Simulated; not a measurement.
# Te4Th2I4, a composed functional: a self-consistent calculation at fixed positions

Program: an electronic-structure code (development build), plane waves with its own PAW datasets. The cell is strained, with displaced atoms. It was generated, and needn't be a real material.

## Input

Lengths are in Å, energies in eV and positions fractional. Keys for the starting density, mixing and convergence are left out.

```yaml
crystal:
  lattice:
    - [7.748073, -0.00188, 0.000826]
    - [3.8758, -7.265611, -0.00602]
    - [2.841199, -0.007152, -7.303808]
  atoms:
    - { symbol: Te, position: [0.111356, 0.013018, 0.659813] }
    - { symbol: Te, position: [0.867058, 0.006905, 0.357146] }
    - { symbol: Th, position: [0.151279, 0.713354, 0.985245] }
    - { symbol: Th, position: [0.853619, 0.276557, 0.998966] }
    - { symbol: Te, position: [0.643351, 0.996848, 0.140104] }
    - { symbol: Te, position: [0.352962, 0.986337, 0.875122] }
    - { symbol: I, position: [0.437539, 0.572352, 0.258117] }
    - { symbol: I, position: [0.981778, 0.580569, 0.744822] }
    - { symbol: I, position: [0.548215, 0.424154, 0.758193] }
    - { symbol: I, position: [0.029377, 0.406998, 0.254023] }
kpoints:
  mp_grid: { grid: [2, 2, 2], shift: [0, 0, 0] }
magnetization:
  spin_polarized: false
scf:
  occupations: { method: fermi_dirac, width: 0.0231 }
hamiltonian:
  pseudopotentials: { kind: paw }
  xc:
    exchange: hjs_pbesol
    correlation: pbesol
    exx: { coeff: 0.305, omega: 0.198 }
basis:
  ecutwfc: 420
```

## Result

The hybrid ran on the mesh above. Its free energy and density were then corrected to a 3×3×3 mesh, by adding the change that a PBEsol run showed between the two meshes.

- Free energy: -83827.8981 eV per cell, -8382.7898 eV per atom (its zero depends on the PAW datasets)
- Valence electrons: 156
- k-points at the start of the run: 8
- Spin: not polarised

Electrons near each atom are the smooth valence density's integral over a sphere (radii in Å: Te 1.40, Th 1.40, I 1.40). The spheres may overlap, only waves up to 11 Å⁻¹ are summed, and the values aren't ionic charges.

| Atom | Electrons |
|---|---|
| Te 1 | 14.09 |
| Te 2 | 14.04 |
| Th 3 | 8.36 |
| Th 4 | 8.35 |
| Te 5 | 14.05 |
| Te 6 | 14.07 |
| I 7 | 15.13 |
| I 8 | 15.13 |
| I 9 | 15.17 |
| I 10 | 15.11 |

Long-wave Fourier components of the smooth valence density, as its integral over the cell times exp(-iG·r), in electrons:

| h k l | d, Å | Re | Im |
|---|---|---|---|
| 0 0 1 | 7.304 | 20.7 | 0.80 |
| 0 1 0 | 7.265 | -0.04 | -1.72 |
| 1 0 0 | 6.467 | 15.0 | -1.29 |
| 1 1 0 | 6.466 | 17.4 | 0.81 |
| 1 1 1 | 5.884 | 7.09 | 0.47 |
| 1 0 1 | 5.878 | 4.28 | 0.48 |
| 0 1 1 | 5.155 | -2.57 | 0.41 |
| 0 1 -1 | 5.146 | 2.97 | 1.72 |
| 1 0 -1 | 4.212 | -27.9 | -4.00 |
| 1 1 -1 | 4.209 | -24.2 | -3.95 |
| 1 -1 0 | 4.023 | -10.4 | 5.32 |
| 1 2 0 | 4.022 | -12.8 | -3.63 |
| 1 2 1 | 3.871 | 32.5 | 0.03 |
| 1 -1 1 | 3.866 | 30.0 | -1.49 |

This state isn't known to be the ground state.
